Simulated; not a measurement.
# NBa2H, r2SCANh: a self-consistent calculation at fixed positions

Program: an electronic-structure code (development build), plane waves with its own PAW datasets. The cell matches entry 4030485 of the Crystallography Open Database, at 1.043 times its volume per atom.

## Input

Lengths are in Å, energies in eV and positions fractional. Keys for the starting density, mixing and convergence are left out.

```yaml
crystal:
  lattice:
    - [4.083099, 0.0, 0.0]
    - [-2.041549, 3.536069, 0.0]
    - [0.0, -2.357376, 6.927881]
  atoms:
    - { symbol: "N", position: [0.5, 0.0, 0.5] }
    - { symbol: Ba, position: [0.24004, 0.48008, 0.72012] }
    - { symbol: Ba, position: [0.75996, 0.51992, 0.27988] }
    - { symbol: H, position: [0.0, 0.0, 0.0] }
kpoints:
  mp_grid: { grid: [3, 3, 2], shift: [0, 0, 0] }
magnetization:
  spin_polarized: false
scf:
  occupations: { method: fermi_dirac, width: 0.0871 }
hamiltonian:
  pseudopotentials: { kind: paw }
  xc: r2scanh
basis:
  ecutwfc: 500
```

## Result

The hybrid ran on the mesh above. Its free energy and density were then corrected to a 5×5×3 mesh, by adding the change that an r2SCAN run showed between the two meshes.

- Free energy: -12332.2683 eV per cell, -3083.0671 eV per atom (its zero depends on the PAW datasets)
- Valence electrons: 26
- k-points at the start of the run: 8
- Spin: not polarised

Electrons near each atom are the smooth valence density's integral over a sphere (radii in Å: N 1.02, Ba 1.40, H 0.66). The spheres may overlap, only waves up to 11 Å⁻¹ are summed, and the values aren't ionic charges.

| Atom | Electrons |
|---|---|
| N 1 | 4.65 |
| Ba 2 | 7.39 |
| Ba 3 | 7.39 |
| H 4 | 0.61 |

Long-wave Fourier components of the smooth valence density, as its integral over the cell times exp(-iG·r), in electrons:

| h k l | d, Å | Re | Im |
|---|---|---|---|
| 0 0 1 | 6.928 | -6.94 | 0.00 |
| 1 -1 0 | 3.486 | -2.60 | 0.00 |
| 0 1 -1 | 3.486 | -2.60 | 0.00 |
| 1 0 0 | 3.486 | -2.60 | 0.00 |
| 0 0 2 | 3.464 | -3.16 | 0.00 |
| 1 -1 1 | 3.348 | -3.37 | 0.00 |
| 0 1 0 | 3.348 | -3.37 | 0.00 |
| 1 0 -1 | 3.348 | -3.37 | 0.00 |
| 1 -1 -1 | 2.923 | 10.7 | 0.00 |
| 0 1 -2 | 2.923 | 10.7 | 0.00 |
| 1 0 1 | 2.923 | 10.7 | 0.00 |
| 0 1 1 | 2.693 | -0.78 | 0.00 |
| 1 0 -2 | 2.693 | -0.78 | 0.00 |
| 1 -1 2 | 2.693 | -0.78 | 0.00 |

This state isn't known to be the ground state.
